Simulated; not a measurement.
# Ba2Zr2F12, r2SCAN: a self-consistent calculation at fixed positions

Program: an electronic-structure code (development build), plane waves with its own PAW datasets. The cell is strained, with displaced atoms. It was generated, and needn't be a real material.

## Input

Lengths are in Å, energies in eV and positions fractional. Keys for the starting density, mixing and convergence are left out.

```yaml
crystal:
  lattice:
    - [3.778964, 5.546628, 0.027211]
    - [3.671346, -5.473844, 0.11525]
    - [-0.102214, 0.042721, -5.361589]
  atoms:
    - { symbol: Ba, position: [0.236723, 0.774404, 0.572515] }
    - { symbol: Ba, position: [0.741889, 0.258907, 0.460284] }
    - { symbol: Zr, position: [0.264838, 0.234906, 0.019232] }
    - { symbol: Zr, position: [0.750499, 0.736065, 0.968759] }
    - { symbol: F, position: [0.430771, 0.586407, 0.848264] }
    - { symbol: F, position: [0.055556, 0.937032, 0.851892] }
    - { symbol: F, position: [0.566113, 0.415198, 0.155488] }
    - { symbol: F, position: [0.941956, 0.079867, 0.126707] }
    - { symbol: F, position: [0.702539, 0.952607, 0.728466] }
    - { symbol: F, position: [0.824279, 0.559239, 0.743853] }
    - { symbol: F, position: [0.915848, 0.690745, 0.249659] }
    - { symbol: F, position: [0.567215, 0.815555, 0.241385] }
    - { symbol: F, position: [0.308524, 0.07835, 0.258886] }
    - { symbol: F, position: [0.177791, 0.434736, 0.280675] }
    - { symbol: F, position: [0.063034, 0.329905, 0.770215] }
    - { symbol: F, position: [0.429018, 0.184675, 0.775119] }
kpoints:
  mp_grid: { grid: [3, 3, 4], shift: [0.0, 0.5, 0.5] }
magnetization:
  spin_polarized: false
scf:
  occupations: { method: methfessel_paxton, width: 0.0418 }
  lower_state_search: "off"
hamiltonian:
  pseudopotentials: { kind: paw }
  xc: r2scan
basis:
  ecutwfc: 500
```

## Result

- Free energy: -30064.1114 eV per cell, -1879.0070 eV per atom (its zero depends on the PAW datasets)
- Energy extrapolated to zero smearing: -30064.1114 eV per cell
- Valence electrons: 128
- k-points at the start of the run: 18
- Spin: not polarised

Electrons near each atom are the smooth valence density's integral over a sphere (radii in Å: Ba 1.40, Zr 1.40, F 0.96). The spheres may overlap, only waves up to 11 Å⁻¹ are summed, and the values aren't ionic charges.

| Atom | Electrons |
|---|---|
| Ba 1 | 7.40 |
| Ba 2 | 7.43 |
| Zr 3 | 11.17 |
| Zr 4 | 10.63 |
| F 5 | 6.80 |
| F 6 | 6.87 |
| F 7 | 6.84 |
| F 8 | 6.82 |
| F 9 | 6.78 |
| F 10 | 6.88 |
| F 11 | 6.80 |
| F 12 | 6.76 |
| F 13 | 6.91 |
| F 14 | 6.76 |
| F 15 | 6.76 |
| F 16 | 6.88 |

Long-wave Fourier components of the smooth valence density, as its integral over the cell times exp(-iG·r), in electrons:

| h k l | d, Å | Re | Im |
|---|---|---|---|
| 1 0 0 | 6.227 | 1.20 | 0.81 |
| 0 1 0 | 6.112 | 0.90 | -1.77 |
| 1 -1 0 | 5.509 | 21.7 | -3.60 |
| 0 0 1 | 5.358 | 20.5 | 2.27 |
| 0 1 -1 | 4.113 | 3.29 | -1.78 |
| 1 0 -1 | 4.108 | 2.80 | -2.52 |
| 1 0 1 | 4.016 | -3.59 | 1.51 |
| 0 1 1 | 3.950 | -0.85 | -0.68 |
| 1 -1 1 | 3.873 | 31.7 | -3.09 |
| 1 -1 -1 | 3.810 | 33.7 | 1.50 |
| 1 1 0 | 3.723 | -16.2 | -0.60 |
| 2 -1 0 | 3.320 | -0.28 | 0.62 |
| 1 -2 0 | 3.268 | 4.20 | -0.97 |
| 1 1 -1 | 3.114 | -4.16 | -3.54 |

This state isn't known to be the ground state.
